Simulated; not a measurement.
# Hg2Sm2Cs2Se6, PBE: a self-consistent calculation at fixed positions

Program: an electronic-structure code (development build), plane waves with its own PAW datasets. The cell is a slab in vacuum. It was generated, and needn't be a real material.

## Input

Lengths are in Å, energies in eV and positions fractional. Keys for the starting density, mixing and convergence are left out.

```yaml
crystal:
  lattice:
    - [11.883509, 0.0, 0.0]
    - [-2.050447, -10.576301, 0.0]
    - [0.0, 0.0, 13.972696]
  atoms:
    - { symbol: Hg, position: [0.685804, 0.307778, 0.17591] }
    - { symbol: Hg, position: [0.202026, 0.071019, 0.159633] }
    - { symbol: Sm, position: [0.953963, 0.19366, 0.189344] }
    - { symbol: Sm, position: [0.513351, 0.095416, 0.070182] }
    - { symbol: Cs, position: [0.677883, 0.718595, 0.172314] }
    - { symbol: Cs, position: [0.210513, 0.698697, 0.190158] }
    - { symbol: Se, position: [0.900782, 0.452207, 0.197655] }
    - { symbol: Se, position: [0.45886, 0.782612, 0.047336] }
    - { symbol: Se, position: [0.995904, 0.913755, 0.176778] }
    - { symbol: Se, position: [0.518538, 0.375397, 0.097104] }
    - { symbol: Se, position: [0.697335, 0.054264, 0.162684] }
    - { symbol: Se, position: [0.165608, 0.314086, 0.200404] }
kpoints:
  mp_grid: { grid: [2, 2, 1], shift: [0.0, 0.0, 0.0] }
magnetization:
  spin_polarized: false
scf:
  occupations: { method: fermi_dirac }
  lower_state_search: "off"
hamiltonian:
  pseudopotentials: { kind: paw }
  xc: pbe
basis:
  ecutwfc: 420
```

## Result

- Free energy: -88269.8018 eV per cell, -7355.8168 eV per atom (its zero depends on the PAW datasets)
- Energy extrapolated to zero smearing: -88268.9125 eV per cell
- Valence electrons: 186
- k-points at the start of the run: 4
- Spin: not polarised

Electrons near each atom are the smooth valence density's integral over a sphere (radii in Å: Hg 1.40, Sm 1.40, Cs 1.40, Se 1.40). The spheres may overlap, only waves up to 11 Å⁻¹ are summed, and the values aren't ionic charges.

| Atom | Electrons |
|---|---|
| Hg 1 | 18.59 |
| Hg 2 | 18.48 |
| Sm 3 | 13.66 |
| Sm 4 | 13.64 |
| Cs 5 | 6.68 |
| Cs 6 | 6.67 |
| Se 7 | 14.84 |
| Se 8 | 14.79 |
| Se 9 | 14.84 |
| Se 10 | 14.90 |
| Se 11 | 15.01 |
| Se 12 | 14.94 |

Long-wave Fourier components of the smooth valence density, as its integral over the cell times exp(-iG·r), in electrons:

| h k l | d, Å | Re | Im |
|---|---|---|---|
| 0 0 1 | 13.973 | 99.0 | -141 |
| 1 0 0 | 11.666 | -3.44 | 12.9 |
| 0 1 0 | 10.576 | 22.8 | -44.7 |
| 1 0 1 | 8.955 | -12.9 | -13.8 |
| 1 0 -1 | 8.955 | -37.6 | 24.7 |
| 1 -1 0 | 8.703 | -11.4 | -3.44 |
| 0 1 1 | 8.433 | -24.2 | -31.2 |
| 0 1 -1 | 8.433 | 59.9 | -3.86 |
| 1 -1 1 | 7.387 | -12.1 | -0.53 |
| 1 -1 -1 | 7.387 | -5.66 | -8.52 |
| 1 1 0 | 7.185 | 14.9 | -16.7 |
| 0 0 2 | 6.986 | -50.9 | -127 |
| 1 1 1 | 6.389 | -4.63 | -19.0 |
| 1 1 -1 | 6.389 | 21.4 | 6.86 |

This state isn't known to be the ground state.
